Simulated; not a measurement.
# Pd2Cu2Se10Si2, PBE: a self-consistent calculation at fixed positions

Program: an electronic-structure code (development build), plane waves with its own PAW datasets. The cell is a known structure type with other elements put in, at an estimated volume. It was generated, and needn't be a real material.

## Input

Lengths are in Å, energies in eV and positions fractional. Keys for the starting density, mixing and convergence are left out.

```yaml
crystal:
  lattice:
    - [5.897829, 0.0, 0.0]
    - [0.0, 6.975658, 0.0]
    - [-1.828509, 0.0, 8.309623]
  atoms:
    - { symbol: Pd, position: [0.5, 0.0, 0.5] }
    - { symbol: Pd, position: [0.5, 0.5, 0.5] }
    - { symbol: Cu, position: [0.1188, 0.25, 0.6075] }
    - { symbol: Cu, position: [0.8812, 0.75, 0.3925] }
    - { symbol: Se, position: [0.72847, 0.25, 0.63669] }
    - { symbol: Se, position: [0.27153, 0.75, 0.36331] }
    - { symbol: Se, position: [0.7201, 0.25, 0.89906] }
    - { symbol: Se, position: [0.2799, 0.75, 0.10094] }
    - { symbol: Se, position: [0.0389, 0.75, 0.66621] }
    - { symbol: Se, position: [0.9611, 0.25, 0.33379] }
    - { symbol: Se, position: [0.31551, 0.98614, 0.71983] }
    - { symbol: Se, position: [0.68449, 0.48614, 0.28017] }
    - { symbol: Se, position: [0.68449, 0.01386, 0.28017] }
    - { symbol: Se, position: [0.31551, 0.51386, 0.71983] }
    - { symbol: Si, position: [0.2612, 0.25, 0.0455] }
    - { symbol: Si, position: [0.7388, 0.75, 0.9545] }
kpoints:
  mp_grid: { grid: [3, 3, 2], shift: [0.5, 0.5, 0.0] }
magnetization:
  spin_polarized: false
scf:
  occupations: { method: fermi_dirac, width: 0.1009 }
  lower_state_search: "off"
hamiltonian:
  pseudopotentials: { kind: paw }
  xc: pbe
basis:
  ecutwfc: 420
```

## Result

- Free energy: -83153.8855 eV per cell, -5197.1178 eV per atom (its zero depends on the PAW datasets)
- Energy extrapolated to zero smearing: -83153.7619 eV per cell
- Valence electrons: 242
- k-points at the start of the run: 8
- Spin: not polarised

Electrons near each atom are the smooth valence density's integral over a sphere (radii in Å: Pd 1.40, Cu 1.40, Se 1.40, Si 1.40). The spheres may overlap, only waves up to 11 Å⁻¹ are summed, and the values aren't ionic charges.

| Atom | Electrons |
|---|---|
| Pd 1 | 17.69 |
| Pd 2 | 17.69 |
| Cu 3 | 18.99 |
| Cu 4 | 18.99 |
| Se 5 | 15.46 |
| Se 6 | 15.46 |
| Se 7 | 14.98 |
| Se 8 | 14.98 |
| Se 9 | 15.22 |
| Se 10 | 15.22 |
| Se 11 | 15.27 |
| Se 12 | 15.27 |
| Se 13 | 15.27 |
| Se 14 | 15.27 |
| Si 15 | 2.52 |
| Si 16 | 2.52 |

Long-wave Fourier components of the smooth valence density, as its integral over the cell times exp(-iG·r), in electrons:

| h k l | d, Å | Re | Im |
|---|---|---|---|
| 0 0 1 | 8.310 | -77.7 | 0.00 |
| 1 0 0 | 5.760 | -10.7 | 0.00 |
| 0 1 1 | 5.343 | 29.0 | 0.00 |
| 0 1 -1 | 5.343 | -29.0 | 0.00 |
| 1 0 -1 | 5.297 | -32.2 | 0.00 |
| 1 1 0 | 4.441 | 35.5 | 0.00 |
| 1 -1 0 | 4.441 | -35.5 | 0.00 |
| 1 0 1 | 4.319 | 29.7 | 0.00 |
| 1 1 -1 | 4.218 | 23.7 | 0.00 |
| 1 -1 -1 | 4.218 | -23.7 | 0.00 |
| 0 0 2 | 4.155 | -17.4 | 0.00 |
| 1 0 -2 | 3.777 | 27.1 | 0.00 |
| 1 1 1 | 3.672 | 4.56 | 0.00 |
| 1 -1 1 | 3.672 | -4.56 | 0.00 |

This state isn't known to be the ground state.
